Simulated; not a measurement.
# La2Ni2O2Pb2, r2SCAN: a self-consistent calculation at fixed positions

Program: an electronic-structure code (development build), plane waves with its own PAW datasets. The cell is a known structure type with other elements put in, at an estimated volume. It was generated, and needn't be a real material.

## Input

Lengths are in Å, energies in eV and positions fractional. Keys for the starting density, mixing and convergence are left out.

```yaml
crystal:
  lattice:
    - [4.342985, 0.0, 0.0]
    - [0.0, 4.342985, 0.0]
    - [0.0, 0.0, 8.694343]
  atoms:
    - { symbol: La, position: [0.25, 0.25, 0.1531] }
    - { symbol: La, position: [0.75, 0.75, 0.8469] }
    - { symbol: Ni, position: [0.75, 0.25, 0.5] }
    - { symbol: Ni, position: [0.25, 0.75, 0.5] }
    - { symbol: O, position: [0.75, 0.25, 0.0] }
    - { symbol: O, position: [0.25, 0.75, 0.0] }
    - { symbol: Pb, position: [0.25, 0.25, 0.626] }
    - { symbol: Pb, position: [0.75, 0.75, 0.374] }
kpoints:
  mp_grid: { grid: [4, 4, 2], shift: [0.5, 0.5, 0.5] }
magnetization:
  spin_polarized: false
scf:
  occupations: { method: fermi_dirac }
  lower_state_search: "off"
hamiltonian:
  pseudopotentials: { kind: paw }
  xc: r2scan
basis:
  ecutwfc: 500
```

## Result

- Free energy: -49205.6389 eV per cell, -6150.7049 eV per atom (its zero depends on the PAW datasets)
- Energy extrapolated to zero smearing: -49205.5783 eV per cell
- Valence electrons: 98
- k-points at the start of the run: 3
- Spin: not polarised

Electrons near each atom are the smooth valence density's integral over a sphere (radii in Å: La 1.40, Ni 1.38, O 0.95, Pb 1.40). The spheres may overlap, only waves up to 11 Å⁻¹ are summed, and the values aren't ionic charges.

| Atom | Electrons |
|---|---|
| La 1 | 8.08 |
| La 2 | 8.08 |
| Ni 3 | 17.96 |
| Ni 4 | 17.96 |
| O 5 | 5.62 |
| O 6 | 5.62 |
| Pb 7 | 12.44 |
| Pb 8 | 12.44 |

Long-wave Fourier components of the smooth valence density, as its integral over the cell times exp(-iG·r), in electrons:

| h k l | d, Å | Re | Im |
|---|---|---|---|
| 0 0 1 | 8.694 | -30.2 | 0.00 |
| 0 0 2 | 4.347 | 37.4 | 0.00 |
| 0 1 1 | 3.885 | 4.08 | 0.00 |
| 0 1 -1 | 3.885 | -4.08 | 0.00 |
| 1 0 1 | 3.885 | 4.08 | 0.00 |
| 1 0 -1 | 3.885 | -4.08 | 0.00 |
| 0 1 2 | 3.072 | -23.1 | 0.00 |
| 0 1 -2 | 3.072 | 23.1 | 0.00 |
| 1 0 2 | 3.072 | -23.1 | 0.00 |
| 1 0 -2 | 3.072 | 23.1 | 0.00 |
| 1 1 0 | 3.071 | 13.3 | 0.00 |
| 1 -1 0 | 3.071 | -13.3 | 0.00 |
| 0 0 3 | 2.898 | -14.5 | 0.00 |
| 1 1 1 | 2.896 | -12.1 | 0.00 |

This state isn't known to be the ground state.
